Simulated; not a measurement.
# V2Pb2O6, r2SCAN: a self-consistent calculation at fixed positions

Program: an electronic-structure code (development build), plane waves with its own PAW datasets. The cell matches entry 4000425 of the Crystallography Open Database, at 0.991 times its volume per atom.

## Input

Lengths are in Å, energies in eV and positions fractional. Keys for the starting density, mixing and convergence are left out.

```yaml
crystal:
  lattice:
    - [7.57830058, 0.0, 0.0]
    - [0.0, 3.78915029, 0.0]
    - [0.0, 0.0, 4.65690415]
  atoms:
    - { symbol: V, position: [0.0, 0.0, 0.0], spin: 2.0 }
    - { symbol: V, position: [0.5, 0.0, 0.0], spin: -2.0 }
    - { symbol: Pb, position: [0.25, 0.5, 0.5708] }
    - { symbol: Pb, position: [0.75, 0.5, 0.5708] }
    - { symbol: O, position: [0.25, 0.0, 0.8806] }
    - { symbol: O, position: [0.75, 0.0, 0.8806] }
    - { symbol: O, position: [0.0, 0.5, 0.8806] }
    - { symbol: O, position: [0.5, 0.5, 0.8806] }
    - { symbol: O, position: [0.0, 0.0, 0.358] }
    - { symbol: O, position: [0.5, 0.0, 0.358] }
kpoints:
  mp_grid: { grid: [3, 5, 4], shift: [0.0, 0.0, 0.5] }
magnetization:
  spin_polarized: true
scf:
  occupations: { method: fermi_dirac }
hamiltonian:
  pseudopotentials: { kind: paw }
  xc: r2scan
basis:
  ecutwfc: 500
```

## Result

- Free energy: -33092.9592 eV per cell, -3309.2959 eV per atom (its zero depends on the PAW datasets)
- Energy extrapolated to zero smearing: -33092.9546 eV per cell
- Valence electrons: 90
- k-points at the start of the run: 12
- Spin: collinear
- Total spin moment of the cell: about 0.0 μB

Electrons near each atom are the smooth valence density's integral over a sphere (radii in Å: V 1.40, Pb 1.40, O 0.95). The spheres may overlap, only waves up to 11 Å⁻¹ are summed, and the values aren't ionic charges. The spin moments are the program's own, from other spheres that don't overlap.

| Atom | Electrons | Spin moment, μB |
|---|---|---|
| V 1 | 13.44 | 0.71 |
| V 2 | 13.44 | -0.71 |
| Pb 3 | 11.93 | 0.00 |
| Pb 4 | 11.93 | 0.00 |
| O 5 | 5.75 | 0.00 |
| O 6 | 5.75 | 0.00 |
| O 7 | 5.75 | 0.01 |
| O 8 | 5.75 | -0.01 |
| O 9 | 5.72 | -0.08 |
| O 10 | 5.72 | 0.08 |

Long-wave Fourier components of the smooth valence density, as its integral over the cell times exp(-iG·r), in electrons:

| h k l | d, Å | Re | Im |
|---|---|---|---|
| 0 0 1 | 4.657 | 11.1 | 15.1 |
| 0 1 0 | 3.789 | 10.5 | 0.00 |
| 2 0 0 | 3.789 | 10.5 | 0.00 |
| 0 1 1 | 2.939 | 23.9 | -13.2 |
| 0 1 -1 | 2.939 | 23.9 | 13.2 |
| 2 0 1 | 2.939 | 23.9 | -13.2 |
| 2 0 -1 | 2.939 | 23.9 | 13.2 |
| 2 1 0 | 2.679 | 19.8 | 0.00 |
| 2 -1 0 | 2.679 | 19.8 | 0.00 |
| 0 0 2 | 2.329 | 20.0 | 13.4 |
| 2 1 1 | 2.322 | -11.9 | -11.1 |
| 2 1 -1 | 2.322 | -11.9 | 11.1 |
| 2 -1 1 | 2.322 | -11.9 | -11.1 |
| 2 -1 -1 | 2.322 | -11.9 | 11.1 |

This state isn't known to be the ground state.
